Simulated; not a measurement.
# TaIF6, PBE: a self-consistent calculation at fixed positions

Program: an electronic-structure code (development build), plane waves with its own PAW datasets. The cell is a known structure type with other elements put in, then strained and with its atoms displaced. It was generated, and needn't be a real material.

## Input

Lengths are in Å, energies in eV and positions fractional. Keys for the starting density, mixing and convergence are left out.

```yaml
crystal:
  lattice:
    - [0.003116, 6.104252, -0.000165]
    - [6.111925, 0.003116, -0.005609]
    - [3.061799, 3.05381, -4.678481]
  atoms:
    - { symbol: Ta, position: [0.984711, 0.985059, 0.013165] }
    - { symbol: I, position: [0.511235, 0.506353, 0.984702] }
    - { symbol: F, position: [0.2394, 0.234867, 0.999487] }
    - { symbol: F, position: [0.246485, 0.752688, 0.999771] }
    - { symbol: F, position: [0.758268, 0.747504, 0.000484] }
    - { symbol: F, position: [0.760908, 0.239816, 0.989047] }
    - { symbol: F, position: [0.229762, 0.221273, 0.566011] }
    - { symbol: F, position: [0.783807, 0.787155, 0.436411] }
kpoints:
  mp_grid: { grid: [4, 4, 4], shift: [0.5, 0.5, 0.0] }
magnetization:
  spin_polarized: false
scf:
  occupations: { method: fermi_dirac }
  lower_state_search: "off"
hamiltonian:
  pseudopotentials: { kind: paw }
  xc: pbe
basis:
  ecutwfc: 420
```

## Result

- Free energy: -22294.4264 eV per cell, -2786.8033 eV per atom (its zero depends on the PAW datasets)
- Energy extrapolated to zero smearing: -22294.3412 eV per cell
- Valence electrons: 72
- k-points at the start of the run: 32
- Spin: not polarised

Electrons near each atom are the smooth valence density's integral over a sphere (radii in Å: Ta 1.40, I 1.40, F 0.96). The spheres may overlap, only waves up to 11 Å⁻¹ are summed, and the values aren't ionic charges.

| Atom | Electrons |
|---|---|
| Ta 1 | 11.03 |
| I 2 | 14.97 |
| F 3 | 6.67 |
| F 4 | 6.68 |
| F 5 | 6.70 |
| F 6 | 6.69 |
| F 7 | 6.65 |
| F 8 | 6.68 |

Long-wave Fourier components of the smooth valence density, as its integral over the cell times exp(-iG·r), in electrons:

| h k l | d, Å | Re | Im |
|---|---|---|---|
| 0 1 1 | 5.120 | -0.08 | -0.64 |
| 0 1 0 | 5.112 | -0.52 | 1.30 |
| 1 0 1 | 5.112 | -0.18 | -0.37 |
| 1 0 0 | 5.111 | -0.66 | 1.64 |
| 0 0 1 | 4.676 | 35.6 | 1.07 |
| 1 1 1 | 4.321 | 33.9 | -0.59 |
| 1 -1 0 | 4.317 | 33.9 | -0.60 |
| 1 1 2 | 3.176 | 7.00 | 1.96 |
| 1 -1 -1 | 3.174 | 6.67 | -0.29 |
| 1 1 0 | 3.171 | 6.59 | 0.14 |
| 1 -1 1 | 3.170 | 6.95 | -0.02 |
| 0 2 1 | 3.056 | 5.94 | -1.93 |
| 2 0 1 | 3.052 | 5.74 | -0.81 |
| 0 1 2 | 2.779 | -7.67 | -1.44 |

This state isn't known to be the ground state.
